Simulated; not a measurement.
# NaGeS4Li2, PBE: a self-consistent calculation at fixed positions

Program: an electronic-structure code (development build), plane waves with its own PAW datasets. The cell is a known structure type with other elements put in, then strained and with its atoms displaced. It was generated, and needn't be a real material.

## Input

Lengths are in Å, energies in eV and positions fractional. Keys for the starting density, mixing and convergence are left out.

```yaml
crystal:
  lattice:
    - [-3.182055, 3.125103, 3.843733]
    - [3.17502, -3.147877, 3.856962]
    - [3.217629, 3.183451, -3.862875]
  atoms:
    - { symbol: Na, position: [0.013444, 0.981945, 0.953446] }
    - { symbol: Ge, position: [0.485699, 0.475532, 0.983876] }
    - { symbol: S, position: [0.448942, 0.464875, 0.605866] }
    - { symbol: S, position: [0.548916, 0.170138, 0.055014] }
    - { symbol: S, position: [0.852068, 0.853468, 0.371139] }
    - { symbol: S, position: [0.131266, 0.537971, 0.975867] }
    - { symbol: Li, position: [0.739458, 0.25118, 0.516648] }
    - { symbol: Li, position: [0.210056, 0.742614, 0.476491] }
kpoints:
  mp_grid: { grid: [4, 4, 4], shift: [0.5, 0.0, 0.0] }
magnetization:
  spin_polarized: false
scf:
  occupations: { method: fermi_dirac, width: 0.0179 }
  lower_state_search: "off"
hamiltonian:
  pseudopotentials: { kind: paw }
  xc: pbe
basis:
  ecutwfc: 420
```

## Result

- Free energy: -9804.6624 eV per cell, -1225.5828 eV per atom (its zero depends on the PAW datasets)
- Energy extrapolated to zero smearing: -9804.6586 eV per cell
- Valence electrons: 53
- k-points at the start of the run: 32
- Spin: not polarised

Electrons near each atom are the smooth valence density's integral over a sphere (radii in Å: Na 1.40, Ge 1.40, S 1.32, Li 1.40). The spheres may overlap, only waves up to 11 Å⁻¹ are summed, and the values aren't ionic charges.

| Atom | Electrons |
|---|---|
| Na 1 | 8.22 |
| Ge 2 | 13.76 |
| S 3 | 5.39 |
| S 4 | 5.47 |
| S 5 | 5.38 |
| S 6 | 5.41 |
| Li 7 | 3.13 |
| Li 8 | 2.90 |

Long-wave Fourier components of the smooth valence density, as its integral over the cell times exp(-iG·r), in electrons:

| h k l | d, Å | Re | Im |
|---|---|---|---|
| 1 0 -1 | 4.923 | -8.39 | -3.43 |
| 0 1 0 | 4.914 | -7.95 | -1.22 |
| 0 1 -1 | 4.894 | -6.95 | -0.26 |
| 1 0 0 | 4.866 | -6.28 | -1.39 |
| 0 0 1 | 4.515 | 16.1 | 1.98 |
| 1 -1 0 | 4.465 | 16.2 | -2.98 |
| 1 1 -1 | 3.850 | 7.11 | -1.04 |
| 1 -1 -1 | 3.196 | 11.9 | -4.95 |
| 1 -1 1 | 3.154 | 10.6 | 1.11 |
| 1 1 -2 | 2.938 | 17.9 | 4.64 |
| 1 1 0 | 2.922 | 19.1 | 11.6 |
| 0 2 -1 | 2.920 | 18.5 | -6.88 |
| 2 0 -1 | 2.912 | 18.7 | -8.87 |
| 1 0 -2 | 2.688 | -3.76 | -9.27 |

This state isn't known to be the ground state.
